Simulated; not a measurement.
# Sr2O6NH3, r2SCAN: a self-consistent calculation at fixed positions

Program: an electronic-structure code (development build), plane waves with its own PAW datasets. The cell is a crystal's, with a point defect. It was generated, and needn't be a real material.

## Input

Lengths are in Å, energies in eV and positions fractional. Keys for the starting density, mixing and convergence are left out.

```yaml
crystal:
  lattice:
    - [3.269395, 5.677985, 0.054482]
    - [-3.196484, 5.63589, 0.026608]
    - [0.01502, 0.025228, 3.456059]
  atoms:
    - { symbol: Sr, position: [0.665775, 0.66899, 0.022657] }
    - { symbol: Sr, position: [0.342237, 0.328986, 0.014019] }
    - { symbol: O, position: [0.007472, 0.190285, 0.982569] }
    - { symbol: O, position: [0.185156, 0.806248, 0.00218] }
    - { symbol: O, position: [0.818613, 0.009812, 0.985394] }
    - { symbol: O, position: [0.991062, 0.010642, 0.981528] }
    - { symbol: O, position: [0.445814, 0.002488, 0.50427] }
    - { symbol: O, position: [0.003523, 0.541428, 0.497999] }
    - { symbol: "N", position: [0.550004, 0.453057, 0.472378] }
    - { symbol: H, position: [0.313512, 0.989256, 0.490253] }
    - { symbol: H, position: [0.002759, 0.686718, 0.499734] }
    - { symbol: H, position: [0.686, 0.316251, 0.487272] }
kpoints:
  mp_grid: { grid: [3, 3, 5], shift: [0.5, 0.0, 0.5] }
magnetization:
  spin_polarized: false
scf:
  occupations: { method: fermi_dirac }
  lower_state_search: "off"
hamiltonian:
  pseudopotentials: { kind: paw }
  xc: r2scan
basis:
  ecutwfc: 500
```

## Result

- Free energy: -10945.5181 eV per cell, -912.1265 eV per atom (its zero depends on the PAW datasets)
- Energy extrapolated to zero smearing: -10945.4241 eV per cell
- Valence electrons: 64
- k-points at the start of the run: 23
- Spin: not polarised

Electrons near each atom are the smooth valence density's integral over a sphere (radii in Å: Sr 1.40, O 0.95, N 1.02, H 0.66). The spheres may overlap, only waves up to 11 Å⁻¹ are summed, and the values aren't ionic charges.

| Atom | Electrons |
|---|---|
| Sr 1 | 8.13 |
| Sr 2 | 8.13 |
| O 3 | 6.10 |
| O 4 | 5.92 |
| O 5 | 6.40 |
| O 6 | 7.20 |
| O 7 | 5.94 |
| O 8 | 5.90 |
| N 9 | 5.11 |
| H 10 | 1.22 |
| H 11 | 1.15 |
| H 12 | 1.28 |

Long-wave Fourier components of the smooth valence density, as its integral over the cell times exp(-iG·r), in electrons:

| h k l | d, Å | Re | Im |
|---|---|---|---|
| 1 1 0 | 5.656 | 1.52 | -0.35 |
| 1 0 0 | 5.645 | 2.98 | -0.46 |
| 0 1 0 | 5.582 | 2.90 | -0.61 |
| 0 0 1 | 3.456 | 13.5 | -0.55 |
| 2 1 0 | 3.276 | 9.66 | 1.99 |
| 1 2 0 | 3.239 | 9.57 | -1.60 |
| 1 -1 0 | 3.233 | 7.34 | -0.99 |
| 1 1 1 | 2.968 | 12.1 | 0.85 |
| 1 0 1 | 2.967 | 9.94 | 2.63 |
| 0 1 -1 | 2.939 | 9.39 | -2.85 |
| 0 1 1 | 2.938 | 10.5 | 1.64 |
| 1 1 -1 | 2.930 | 12.2 | -0.25 |
| 1 0 -1 | 2.928 | 9.79 | -1.47 |
| 2 2 0 | 2.828 | 8.04 | 1.62 |

This state isn't known to be the ground state.
